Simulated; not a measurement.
# Mn2P2, r2SCAN: a self-consistent calculation at fixed positions

Program: an electronic-structure code (development build), plane waves with its own PAW datasets. The cell is a known structure type with other elements put in, at an estimated volume. It was generated, and needn't be a real material.

## Input

Lengths are in Å, energies in eV and positions fractional. Keys for the starting density, mixing and convergence are left out.

```yaml
crystal:
  lattice:
    - [2.67671738, 2.67671738, 0.0]
    - [-2.67671738, 2.67671738, 0.0]
    - [0.0, 0.0, 5.35343475]
  atoms:
    - { symbol: Mn, position: [0.0, 0.0, 0.0], spin: 4.5 }
    - { symbol: Mn, position: [0.5, 0.5, 0.5], spin: 4.5 }
    - { symbol: P, position: [0.5, 0.0, 0.25] }
    - { symbol: P, position: [0.0, 0.5, 0.75] }
kpoints:
  mp_grid: { grid: [5, 5, 4], shift: [0.0, 0.0, 0.5] }
magnetization:
  spin_polarized: true
scf:
  occupations: { method: fermi_dirac }
hamiltonian:
  pseudopotentials: { kind: paw }
  xc: r2scan
basis:
  ecutwfc: 500
```

## Result

- Free energy: -9327.1083 eV per cell, -2331.7771 eV per atom (its zero depends on the PAW datasets)
- Energy extrapolated to zero smearing: -9327.0689 eV per cell
- Valence electrons: 40
- k-points at the start of the run: 12
- Spin: collinear
- Total spin moment of the cell: about 7.5 μB

Electrons near each atom are the smooth valence density's integral over a sphere (radii in Å: Mn 1.40, P 1.39). The spheres may overlap, only waves up to 11 Å⁻¹ are summed, and the values aren't ionic charges. The spin moments are the program's own, from other spheres that don't overlap.

| Atom | Electrons | Spin moment, μB |
|---|---|---|
| Mn 1 | 14.48 | 3.54 |
| Mn 2 | 14.48 | 3.54 |
| P 3 | 4.80 | -0.17 |
| P 4 | 4.80 | -0.17 |

Long-wave Fourier components of the smooth valence density, as the integral over the cell of the density times exp(-iG·r), in electrons:

| h k l | d, Å | Re | Im |
|---|---|---|---|
| 0 1 1 | 3.091 | 21.0 | -3.86 |
| 0 1 -1 | 3.091 | 21.0 | 3.86 |
| 1 0 1 | 3.091 | 21.0 | 3.86 |
| 1 0 -1 | 3.091 | 21.0 | -3.86 |
| 1 1 0 | 2.677 | 16.5 | 0.00 |
| 1 -1 0 | 2.677 | 16.5 | 0.00 |
| 0 0 2 | 2.677 | 16.5 | 0.00 |
| 0 2 0 | 1.893 | 14.5 | 0.00 |
| 2 0 0 | 1.893 | 14.5 | 0.00 |
| 1 1 2 | 1.893 | 14.5 | 0.00 |
| 1 1 -2 | 1.893 | 14.5 | 0.00 |
| 1 -1 2 | 1.893 | 14.5 | 0.00 |
| 1 -1 -2 | 1.893 | 14.5 | 0.00 |
| 1 2 1 | 1.614 | 11.6 | -0.35 |

This state isn't known to be the ground state.
